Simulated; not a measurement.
# NaTa, r2SCAN: a self-consistent calculation at fixed positions

Program: an electronic-structure code (development build), plane waves with its own PAW datasets. The cell is a known structure type with other elements put in, at an estimated volume. It was generated, and needn't be a real material.

## Input

Lengths are in Å, energies in eV and positions fractional. Keys for the starting density, mixing and convergence are left out.

```yaml
crystal:
  lattice:
    - [3.493694, 0.0, 0.0]
    - [0.0, 3.493694, 0.0]
    - [0.0, 0.0, 3.493694]
  atoms:
    - { symbol: Na, position: [0.0, 0.0, 0.0] }
    - { symbol: Ta, position: [0.5, 0.5, 0.5] }
kpoints:
  mp_grid: { grid: [5, 5, 5], shift: [0.5, 0.5, 0.5] }
magnetization:
  spin_polarized: false
scf:
  occupations: { method: fermi_dirac, width: 0.0735 }
  lower_state_search: "off"
hamiltonian:
  pseudopotentials: { kind: paw }
  xc: r2scan
basis:
  ecutwfc: 500
```

## Result

- Free energy: -11429.3158 eV per cell, -5714.6579 eV per atom (its zero depends on the PAW datasets)
- Energy extrapolated to zero smearing: -11429.3020 eV per cell
- Valence electrons: 22
- k-points at the start of the run: 10
- Spin: not polarised

Electrons near each atom are the smooth valence density's integral over a sphere (radii in Å: Na 1.40, Ta 1.40). The spheres may overlap, only waves up to 11 Å⁻¹ are summed, and the values aren't ionic charges.

| Atom | Electrons |
|---|---|
| Na 1 | 8.63 |
| Ta 2 | 10.77 |

Long-wave Fourier components of the smooth valence density, as its integral over the cell times exp(-iG·r), in electrons:

| h k l | d, Å | Re | Im |
|---|---|---|---|
| 0 0 1 | 3.494 | -0.50 | 0.00 |
| 0 1 0 | 3.494 | -0.50 | 0.00 |
| 1 0 0 | 3.494 | -0.50 | 0.00 |
| 0 1 1 | 2.470 | 11.0 | 0.00 |
| 0 1 -1 | 2.470 | 11.0 | 0.00 |
| 1 0 1 | 2.470 | 11.0 | 0.00 |
| 1 0 -1 | 2.470 | 11.0 | 0.00 |
| 1 1 0 | 2.470 | 11.0 | 0.00 |
| 1 -1 0 | 2.470 | 11.0 | 0.00 |
| 1 1 1 | 2.017 | 1.90 | 0.00 |
| 1 1 -1 | 2.017 | 1.90 | 0.00 |
| 1 -1 1 | 2.017 | 1.90 | 0.00 |
| 1 -1 -1 | 2.017 | 1.90 | 0.00 |
| 0 0 2 | 1.747 | 7.60 | 0.00 |

This state isn't known to be the ground state.
